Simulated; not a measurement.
# ReO3, r2SCAN: a self-consistent calculation at fixed positions

Program: an electronic-structure code (development build), plane waves with its own PAW datasets. The cell is strained, with displaced atoms. It was generated, and needn't be a real material.

## Input

Lengths are in Å, energies in eV and positions fractional. Keys for the starting density, mixing and convergence are left out.

```yaml
crystal:
  lattice:
    - [3.740473, -0.02261, 0.003224]
    - [-0.02261, 3.767217, -0.037905]
    - [0.003224, -0.037905, 3.936654]
  atoms:
    - { symbol: Re, position: [0.998479, 0.987731, 0.985954] }
    - { symbol: O, position: [0.503743, 0.005958, 0.997726] }
    - { symbol: O, position: [0.988392, 0.499544, 0.997837] }
    - { symbol: O, position: [0.996874, 0.001672, 0.508823] }
kpoints:
  mp_grid: { grid: [5, 5, 5], shift: [0.0, 0.5, 0.5] }
magnetization:
  spin_polarized: true
scf:
  occupations: { method: fermi_dirac }
hamiltonian:
  pseudopotentials: { kind: paw }
  xc: r2scan
basis:
  ecutwfc: 500
```

## Result

- Free energy: -12585.5363 eV per cell, -3146.3841 eV per atom (its zero depends on the PAW datasets)
- Energy extrapolated to zero smearing: -12585.5141 eV per cell
- Valence electrons: 33
- k-points at the start of the run: 63
- Spin: collinear, with every site's spin moment under 0.01 μB

Electrons near each atom are the smooth valence density's integral over a sphere (radii in Å: Re 1.40, O 0.95). The spheres may overlap, only waves up to 11 Å⁻¹ are summed, and the values aren't ionic charges.

| Atom | Electrons |
|---|---|
| Re 1 | 14.66 |
| O 2 | 5.84 |
| O 3 | 5.82 |
| O 4 | 5.71 |

Long-wave Fourier components of the smooth valence density, as the integral over the cell of the density times exp(-iG·r), in electrons:

| h k l | d, Å | Re | Im |
|---|---|---|---|
| 0 0 1 | 3.936 | 14.9 | 1.32 |
| 0 1 0 | 3.767 | 14.6 | 0.50 |
| 1 0 0 | 3.740 | 14.5 | 0.67 |
| 0 1 -1 | 2.748 | 3.03 | -0.45 |
| 1 0 1 | 2.713 | 2.90 | 1.27 |
| 1 0 -1 | 2.709 | 2.93 | -0.49 |
| 0 1 1 | 2.695 | 2.84 | 1.31 |
| 1 -1 0 | 2.670 | 2.83 | -0.70 |
| 1 1 0 | 2.638 | 2.78 | 0.59 |
| 1 -1 1 | 2.225 | -4.84 | -0.16 |
| 1 1 -1 | 2.204 | -4.81 | -0.19 |
| 1 -1 -1 | 2.194 | -4.86 | -1.33 |
| 1 1 1 | 2.179 | -4.85 | 0.97 |
| 0 0 2 | 1.968 | 13.3 | 0.61 |

This state isn't known to be the ground state.
